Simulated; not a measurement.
# Cr2F12Mg2, BLYP: a self-consistent calculation at fixed positions

Program: an electronic-structure code (development build), plane waves with its own PAW datasets. The cell is a slab in vacuum. It was generated, and needn't be a real material.

## Input

Lengths are in Å, energies in eV and positions fractional. Keys for the starting density, mixing and convergence are left out.

```yaml
crystal:
  lattice:
    - [5.043281, 0.0, 0.0]
    - [-2.564914, 4.530406, 0.0]
    - [0.0, 0.0, 18.632423]
  atoms:
    - { symbol: Cr, position: [0.151606, 0.860197, 0.092904] }
    - { symbol: Cr, position: [0.489958, 0.590596, 0.316442] }
    - { symbol: F, position: [0.906806, 0.571514, 0.149124] }
    - { symbol: F, position: [0.25195, 0.276875, 0.371329] }
    - { symbol: F, position: [0.34203, 0.649281, 0.054596] }
    - { symbol: F, position: [0.714382, 0.389502, 0.282485] }
    - { symbol: F, position: [0.870253, 0.728782, 0.018233] }
    - { symbol: F, position: [0.277476, 0.48, 0.23498] }
    - { symbol: F, position: [0.424464, 0.187181, 0.036519] }
    - { symbol: F, position: [0.780765, 0.90357, 0.266682] }
    - { symbol: F, position: [0.961481, 0.10382, 0.138902] }
    - { symbol: F, position: [0.300207, 0.75346, 0.345425] }
    - { symbol: F, position: [0.396628, 0.999088, 0.165036] }
    - { symbol: F, position: [0.748761, 0.686865, 0.395972] }
    - { symbol: Mg, position: [0.8186, 0.220164, 0.208779] }
    - { symbol: Mg, position: [0.178746, 0.917398, 0.424895] }
kpoints:
  mp_grid: { grid: [4, 4, 1], shift: [0.5, 0.0, 0.0] }
magnetization:
  spin_polarized: false
scf:
  occupations: { method: gaussian, width: 0.0215 }
  lower_state_search: "off"
hamiltonian:
  pseudopotentials: { kind: paw }
  xc: blyp
basis:
  ecutwfc: 420
```

## Result

- Free energy: -20358.3768 eV per cell, -1272.3986 eV per atom (its zero depends on the PAW datasets)
- Energy extrapolated to zero smearing: -20358.3689 eV per cell
- Valence electrons: 132
- k-points at the start of the run: 8
- Spin: not polarised

Electrons near each atom are the smooth valence density's integral over a sphere (radii in Å: Cr 1.40, F 0.96, Mg 1.40). The spheres may overlap, only waves up to 11 Å⁻¹ are summed, and the values aren't ionic charges.

| Atom | Electrons |
|---|---|
| Cr 1 | 14.90 |
| Cr 2 | 15.75 |
| F 3 | 6.75 |
| F 4 | 6.77 |
| F 5 | 6.55 |
| F 6 | 6.75 |
| F 7 | 6.57 |
| F 8 | 6.73 |
| F 9 | 6.57 |
| F 10 | 6.76 |
| F 11 | 6.75 |
| F 12 | 6.84 |
| F 13 | 6.77 |
| F 14 | 6.75 |
| Mg 15 | 10.65 |
| Mg 16 | 9.21 |

Long-wave Fourier components of the smooth valence density, as its integral over the cell times exp(-iG·r), in electrons:

| h k l | d, Å | Re | Im |
|---|---|---|---|
| 0 0 1 | 18.632 | 16.6 | -91.5 |
| 0 0 2 | 9.316 | -15.6 | -4.80 |
| 0 0 3 | 6.211 | 16.3 | -22.1 |
| 0 0 4 | 4.658 | -11.6 | -13.9 |
| 0 1 0 | 4.530 | 0.33 | 19.5 |
| 1 -1 0 | 4.425 | 6.58 | -11.5 |
| 0 1 1 | 4.402 | 15.0 | 4.05 |
| 0 1 -1 | 4.402 | -0.21 | -4.14 |
| 1 0 0 | 4.389 | 0.49 | -11.5 |
| 1 -1 1 | 4.305 | -9.13 | -11.5 |
| 1 -1 -1 | 4.305 | -14.8 | -6.29 |
| 1 0 1 | 4.272 | 6.32 | 1.14 |
| 1 0 -1 | 4.272 | 11.3 | -2.66 |
| 0 1 2 | 4.074 | 5.15 | -1.23 |

This state isn't known to be the ground state.
